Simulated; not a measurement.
# La4Ga4Sn4, r2SCAN: a self-consistent calculation at fixed positions

Program: an electronic-structure code (development build), plane waves with its own PAW datasets. The cell is disordered. It was generated, and needn't be a real material.

## Input

Lengths are in Å, energies in eV and positions fractional. Keys for the starting density, mixing and convergence are left out.

```yaml
crystal:
  lattice:
    - [6.002835, -0.456313, 0.187666]
    - [-0.95942, 7.135846, 0.462889]
    - [-0.702961, -0.437912, 7.546625]
  atoms:
    - { symbol: La, position: [0.078897, 0.044434, 0.364257] }
    - { symbol: La, position: [0.307842, 0.584387, 0.128095] }
    - { symbol: La, position: [0.929008, 0.755777, 0.747394] }
    - { symbol: La, position: [0.647824, 0.318084, 0.389655] }
    - { symbol: Ga, position: [0.383693, 0.539094, 0.615519] }
    - { symbol: Ga, position: [0.451344, 0.837123, 0.805753] }
    - { symbol: Ga, position: [0.508537, 0.010433, 0.101747] }
    - { symbol: Ga, position: [0.02717, 0.210326, 0.723289] }
    - { symbol: Sn, position: [0.886512, 0.257365, 0.039743] }
    - { symbol: Sn, position: [0.515873, 0.872175, 0.456009] }
    - { symbol: Sn, position: [0.535537, 0.264495, 0.792956] }
    - { symbol: Sn, position: [0.832485, 0.682417, 0.152472] }
kpoints:
  mp_grid: { grid: [3, 3, 3], shift: [0.0, 0.0, 0.0] }
magnetization:
  spin_polarized: false
scf:
  occupations: { method: fermi_dirac }
  lower_state_search: "off"
hamiltonian:
  pseudopotentials: { kind: paw }
  xc: r2scan
basis:
  ecutwfc: 500
```

## Result

- Free energy: -64376.9619 eV per cell, -5364.7468 eV per atom (its zero depends on the PAW datasets)
- Energy extrapolated to zero smearing: -64376.8287 eV per cell
- Valence electrons: 152
- k-points at the start of the run: 14
- Spin: not polarised

Electrons near each atom are the smooth valence density's integral over a sphere (radii in Å: La 1.40, Ga 1.40, Sn 1.40). The spheres may overlap, only waves up to 11 Å⁻¹ are summed, and the values aren't ionic charges.

| Atom | Electrons |
|---|---|
| La 1 | 8.28 |
| La 2 | 8.28 |
| La 3 | 8.20 |
| La 4 | 8.31 |
| Ga 5 | 12.08 |
| Ga 6 | 12.18 |
| Ga 7 | 12.11 |
| Ga 8 | 11.96 |
| Sn 9 | 12.48 |
| Sn 10 | 12.41 |
| Sn 11 | 12.34 |
| Sn 12 | 12.42 |

Long-wave Fourier components of the smooth valence density, as its integral over the cell times exp(-iG·r), in electrons:

| h k l | d, Å | Re | Im |
|---|---|---|---|
| 0 0 1 | 7.579 | 6.74 | 9.22 |
| 0 1 0 | 7.061 | 8.91 | -0.92 |
| 1 0 0 | 5.886 | -21.8 | 7.86 |
| 0 1 1 | 5.186 | 8.60 | -7.64 |
| 0 1 -1 | 5.147 | -6.89 | -0.90 |
| 1 -1 0 | 5.059 | -12.6 | 16.3 |
| 1 0 -1 | 4.776 | -2.97 | 16.3 |
| 1 0 1 | 4.531 | 19.1 | 4.58 |
| 1 -1 -1 | 4.313 | -7.06 | -9.90 |
| 1 1 0 | 4.125 | 1.32 | -12.2 |
| 1 -1 1 | 4.110 | -25.9 | 0.46 |
| 0 0 2 | 3.790 | -13.6 | -15.2 |
| 1 1 -1 | 3.675 | -11.8 | -9.21 |
| 1 1 1 | 3.573 | -10.4 | 11.3 |

This state isn't known to be the ground state.
